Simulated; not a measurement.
# Os2P4, a composed functional: a self-consistent calculation at fixed positions

Program: an electronic-structure code (development build), plane waves with its own PAW datasets. The cell matches entry 9009916 of the Crystallography Open Database, at 0.982 times its volume per atom.

## Input

Lengths are in Å, energies in eV and positions fractional. Keys for the starting density, mixing and convergence are left out.

```yaml
crystal:
  lattice:
    - [5.06980479, 0.0, 0.0]
    - [0.0, 5.86587506, 0.0]
    - [0.0, 0.0, 2.9003394]
  atoms:
    - { symbol: Os, position: [0.0, 0.0, 0.0], spin: 2.0 }
    - { symbol: Os, position: [0.5, 0.5, 0.5], spin: 2.0 }
    - { symbol: P, position: [0.1634, 0.3723, 0.0] }
    - { symbol: P, position: [0.8366, 0.6277, 0.0] }
    - { symbol: P, position: [0.6634, 0.1277, 0.5] }
    - { symbol: P, position: [0.3366, 0.8723, 0.5] }
kpoints:
  mp_grid: { grid: [2, 2, 4], shift: [0, 0, 0] }
magnetization:
  spin_polarized: true
scf:
  occupations: { method: fermi_dirac, width: 0.0313 }
hamiltonian:
  pseudopotentials: { kind: paw }
  xc: { preset: r2scan0, exx: 0.174 }
basis:
  ecutwfc: 500
```

## Result

The hybrid ran on the mesh above. Its free energy and density were then corrected to a 4×3×6 mesh, by adding the change that an r2SCAN run showed between the two meshes.

- Free energy: -25829.7956 eV per cell, -4304.9659 eV per atom (its zero depends on the PAW datasets)
- Valence electrons: 52
- k-points at the start of the run: 12
- Spin: collinear, with every site's spin moment under 0.01 μB

Electrons near each atom are the smooth valence density's integral over a sphere (radii in Å: Os 1.40, P 1.39). The spheres may overlap, only waves up to 11 Å⁻¹ are summed, and the values aren't ionic charges.

| Atom | Electrons |
|---|---|
| Os 1 | 15.47 |
| Os 2 | 15.47 |
| P 3 | 5.12 |
| P 4 | 5.12 |
| P 5 | 5.12 |
| P 6 | 5.12 |

Long-wave Fourier components of the smooth valence density, as its integral over the cell times exp(-iG·r), in electrons:

| h k l | d, Å | Re | Im |
|---|---|---|---|
| 1 1 0 | 3.836 | 18.6 | 0.00 |
| 1 -1 0 | 3.836 | 18.6 | 0.00 |
| 0 2 0 | 2.933 | 17.4 | 0.00 |
| 0 1 1 | 2.600 | 12.2 | 0.00 |
| 0 1 -1 | 2.600 | 12.2 | 0.00 |
| 1 2 0 | 2.539 | 3.59 | 0.00 |
| 1 -2 0 | 2.539 | -3.59 | 0.00 |
| 2 0 0 | 2.535 | 12.8 | 0.00 |
| 1 0 1 | 2.518 | 17.3 | 0.00 |
| 1 0 -1 | 2.518 | 17.3 | 0.00 |
| 2 1 0 | 2.327 | -2.07 | 0.00 |
| 2 -1 0 | 2.327 | 2.07 | 0.00 |
| 1 1 1 | 2.313 | -1.92 | 0.00 |
| 1 1 -1 | 2.313 | -1.92 | 0.00 |

This state isn't known to be the ground state.
